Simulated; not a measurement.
# SiTe, PBE: a self-consistent calculation at fixed positions

Program: an electronic-structure code (development build), plane waves with its own PAW datasets. The cell is a known structure type with other elements put in, then strained and with its atoms displaced. It was generated, and needn't be a real material.

## Input

Lengths are in Å, energies in eV and positions fractional. Keys for the starting density, mixing and convergence are left out.

```yaml
crystal:
  lattice:
    - [0.014585, 3.095453, 3.066662]
    - [3.099367, 0.044129, 3.037117]
    - [3.096121, 3.062663, 0.047375]
  atoms:
    - { symbol: Si, position: [0.987293, 0.009139, 0.989768] }
    - { symbol: Te, position: [0.507894, 0.467422, 0.480576] }
kpoints:
  mp_grid: { grid: [5, 5, 5], shift: [0.5, 0.5, 0.0] }
magnetization:
  spin_polarized: false
scf:
  occupations: { method: fermi_dirac }
  lower_state_search: "off"
hamiltonian:
  pseudopotentials: { kind: paw }
  xc: pbe
basis:
  ecutwfc: 420
```

## Result

- Free energy: -7615.1954 eV per cell, -3807.5977 eV per atom (its zero depends on the PAW datasets)
- Energy extrapolated to zero smearing: -7615.1931 eV per cell
- Valence electrons: 20
- k-points at the start of the run: 63
- Spin: not polarised

Electrons near each atom are the smooth valence density's integral over a sphere (radii in Å: Si 1.40, Te 1.40). The spheres may overlap, only waves up to 11 Å⁻¹ are summed, and the values aren't ionic charges.

| Atom | Electrons |
|---|---|
| Si 1 | 2.75 |
| Te 2 | 14.00 |

Long-wave Fourier components of the smooth valence density, as its integral over the cell times exp(-iG·r), in electrons:

| h k l | d, Å | Re | Im |
|---|---|---|---|
| 1 1 1 | 3.572 | -8.83 | -2.80 |
| 1 0 0 | 3.550 | -9.20 | 0.65 |
| 0 1 0 | 3.504 | -8.92 | -2.23 |
| 0 0 1 | 3.498 | -9.06 | -1.20 |
| 0 1 1 | 3.090 | 10.1 | 3.11 |
| 1 0 1 | 3.056 | 10.5 | 0.83 |
| 1 1 0 | 3.027 | 10.3 | 1.49 |
| 2 1 1 | 2.179 | 6.65 | 1.53 |
| 1 1 2 | 2.177 | 6.31 | 2.63 |
| 1 -1 0 | 2.169 | 6.58 | -1.66 |
| 1 2 1 | 2.169 | 6.02 | 3.09 |
| 1 0 -1 | 2.156 | 6.63 | -1.13 |
| 0 1 -1 | 2.124 | 6.55 | 0.53 |
| 1 2 2 | 1.867 | -4.53 | -3.03 |

This state isn't known to be the ground state.
